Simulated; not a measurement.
# Ga4Ni2Y2, PBE: a self-consistent calculation at fixed positions

Program: an electronic-structure code (development build), plane waves with its own PAW datasets. The cell is strained, with displaced atoms. It was generated, and needn't be a real material.

## Input

Lengths are in Å, energies in eV and positions fractional. Keys for the starting density, mixing and convergence are left out.

```yaml
crystal:
  lattice:
    - [4.047244, -0.013721, -0.035593]
    - [2.040313, -5.054542, 0.084944]
    - [0.057038, 0.135352, -6.765447]
  atoms:
    - { symbol: Ga, position: [0.341906, 0.298496, 0.93247] }
    - { symbol: Ga, position: [0.642766, 0.703969, 0.439519] }
    - { symbol: Ga, position: [0.637213, 0.702047, 0.055283] }
    - { symbol: Ga, position: [0.343971, 0.292166, 0.56237] }
    - { symbol: Ni, position: [0.812856, 0.410091, 0.742562] }
    - { symbol: Ni, position: [0.207867, 0.58661, 0.254808] }
    - { symbol: "Y", position: [0.067983, 0.859856, 0.754482] }
    - { symbol: "Y", position: [0.923303, 0.143926, 0.246734] }
kpoints:
  mp_grid: { grid: [5, 4, 3], shift: [0.0, 0.5, 0.0] }
magnetization:
  spin_polarized: false
scf:
  occupations: { method: fermi_dirac }
  lower_state_search: "off"
hamiltonian:
  pseudopotentials: { kind: paw }
  xc: pbe
basis:
  ecutwfc: 420
```

## Result

- Free energy: -34513.8806 eV per cell, -4314.2351 eV per atom (its zero depends on the PAW datasets)
- Energy extrapolated to zero smearing: -34513.8109 eV per cell
- Valence electrons: 110
- k-points at the start of the run: 30
- Spin: not polarised

Electrons near each atom are the smooth valence density's integral over a sphere (radii in Å: Ga 1.40, Ni 1.38, Y 1.40). The spheres may overlap, only waves up to 11 Å⁻¹ are summed, and the values aren't ionic charges.

| Atom | Electrons |
|---|---|
| Ga 1 | 12.28 |
| Ga 2 | 12.26 |
| Ga 3 | 12.23 |
| Ga 4 | 12.31 |
| Ni 5 | 17.90 |
| Ni 6 | 17.84 |
| Y 7 | 8.93 |
| Y 8 | 8.91 |

Long-wave Fourier components of the smooth valence density, as its integral over the cell times exp(-iG·r), in electrons:

| h k l | d, Å | Re | Im |
|---|---|---|---|
| 0 0 1 | 6.761 | -0.88 | 0.97 |
| 0 1 0 | 5.045 | -30.2 | -0.47 |
| 0 1 -1 | 4.124 | -19.6 | 0.37 |
| 0 1 1 | 3.967 | 21.0 | 0.63 |
| 1 1 0 | 3.765 | -5.74 | -1.61 |
| 1 0 0 | 3.747 | -2.65 | -1.61 |
| 0 0 2 | 3.380 | -12.9 | 0.53 |
| 1 0 1 | 3.321 | -10.5 | 1.78 |
| 1 1 1 | 3.291 | 12.0 | -2.75 |
| 1 1 -1 | 3.288 | -10.8 | 2.75 |
| 1 0 -1 | 3.235 | 9.98 | -2.33 |
| 0 1 -2 | 2.862 | 10.8 | 1.31 |
| 0 1 2 | 2.757 | 7.61 | 1.27 |
| 1 2 0 | 2.596 | 15.6 | 2.81 |

This state isn't known to be the ground state.
